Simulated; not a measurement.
# Yb4Si11Ge, a composed functional: a self-consistent calculation at fixed positions

Program: an electronic-structure code (development build), plane waves with its own PAW datasets. The cell is a crystal's, with a point defect. It was generated, and needn't be a real material.

## Input

Lengths are in Å, energies in eV and positions fractional. Keys for the starting density, mixing and convergence are left out.

```yaml
crystal:
  lattice:
    - [-0.048715, 7.090389, -0.151167]
    - [7.405646, -0.048715, 0.148132]
    - [3.568301, 3.633258, -5.477135]
  atoms:
    - { symbol: Yb, position: [0.178073, 0.155414, 0.645597] }
    - { symbol: Yb, position: [0.859384, 0.840436, 0.331763] }
    - { symbol: Yb, position: [0.712711, 0.249341, 0.525899] }
    - { symbol: Yb, position: [0.238275, 0.752419, 0.492849] }
    - { symbol: Si, position: [0.427235, 0.420441, 0.771163] }
    - { symbol: Si, position: [0.447856, 0.783701, 0.771143] }
    - { symbol: Si, position: [0.767678, 0.781155, 0.781272] }
    - { symbol: Si, position: [0.807612, 0.41201, 0.755214] }
    - { symbol: Si, position: [0.599944, 0.208408, 0.202896] }
    - { symbol: Si, position: [0.564062, 0.564812, 0.254847] }
    - { symbol: Si, position: [0.20601, 0.565271, 0.226777] }
    - { symbol: Si, position: [0.200887, 0.187578, 0.228288] }
    - { symbol: Si, position: [0.983466, 0.313765, 0.02534] }
    - { symbol: Ge, position: [0.322933, 0.989547, 0.025963] }
    - { symbol: Si, position: [0.002289, 0.682045, 0.024837] }
    - { symbol: Si, position: [0.665592, 1.2e-05, 0.98873] }
kpoints:
  mp_grid: { grid: [3, 3, 4], shift: [0.5, 0.0, 0.0] }
magnetization:
  spin_polarized: false
scf:
  occupations: { method: fermi_dirac }
  lower_state_search: "off"
hamiltonian:
  pseudopotentials: { kind: paw }
  xc: { exchange: { pbe: 0.75, rpw86: 0.25 }, correlation: lda }
basis:
  ecutwfc: 420
```

## Result

- Free energy: -67096.8315 eV per cell, -4193.5520 eV per atom (its zero depends on the PAW datasets)
- Energy extrapolated to zero smearing: -67096.6786 eV per cell
- Valence electrons: 154
- k-points at the start of the run: 19
- Spin: not polarised

Electrons near each atom are the smooth valence density's integral over a sphere (radii in Å: Yb 1.40, Si 1.40, Ge 1.40). The spheres may overlap, only waves up to 11 Å⁻¹ are summed, and the values aren't ionic charges.

| Atom | Electrons |
|---|---|
| Yb 1 | 22.12 |
| Yb 2 | 22.22 |
| Yb 3 | 22.25 |
| Yb 4 | 22.19 |
| Si 5 | 3.39 |
| Si 6 | 3.51 |
| Si 7 | 3.42 |
| Si 8 | 3.43 |
| Si 9 | 3.51 |
| Si 10 | 3.36 |
| Si 11 | 3.40 |
| Si 12 | 3.46 |
| Si 13 | 3.51 |
| Ge 14 | 13.41 |
| Si 15 | 3.42 |
| Si 16 | 3.57 |

Long-wave Fourier components of the smooth valence density, as its integral over the cell times exp(-iG·r), in electrons:

| h k l | d, Å | Re | Im |
|---|---|---|---|
| 0 1 0 | 6.246 | 29.7 | 0.67 |
| 1 0 1 | 6.062 | 6.00 | -10.1 |
| 0 1 1 | 6.019 | 27.9 | -0.23 |
| 1 0 0 | 5.837 | 10.9 | -11.0 |
| 0 0 1 | 5.469 | -41.4 | -1.81 |
| 1 -1 0 | 5.149 | -6.20 | -19.3 |
| 1 1 1 | 5.087 | -6.77 | -13.3 |
| 1 -1 1 | 3.862 | 6.82 | -1.61 |
| 1 1 2 | 3.729 | 2.58 | -5.62 |
| 1 1 0 | 3.720 | 15.7 | -2.05 |
| 0 2 1 | 3.700 | 72.7 | -0.24 |
| 1 -1 -1 | 3.645 | 9.29 | 3.11 |
| 2 0 1 | 3.543 | 58.9 | 11.0 |
| 0 1 -1 | 3.323 | -25.6 | 3.87 |

This state isn't known to be the ground state.
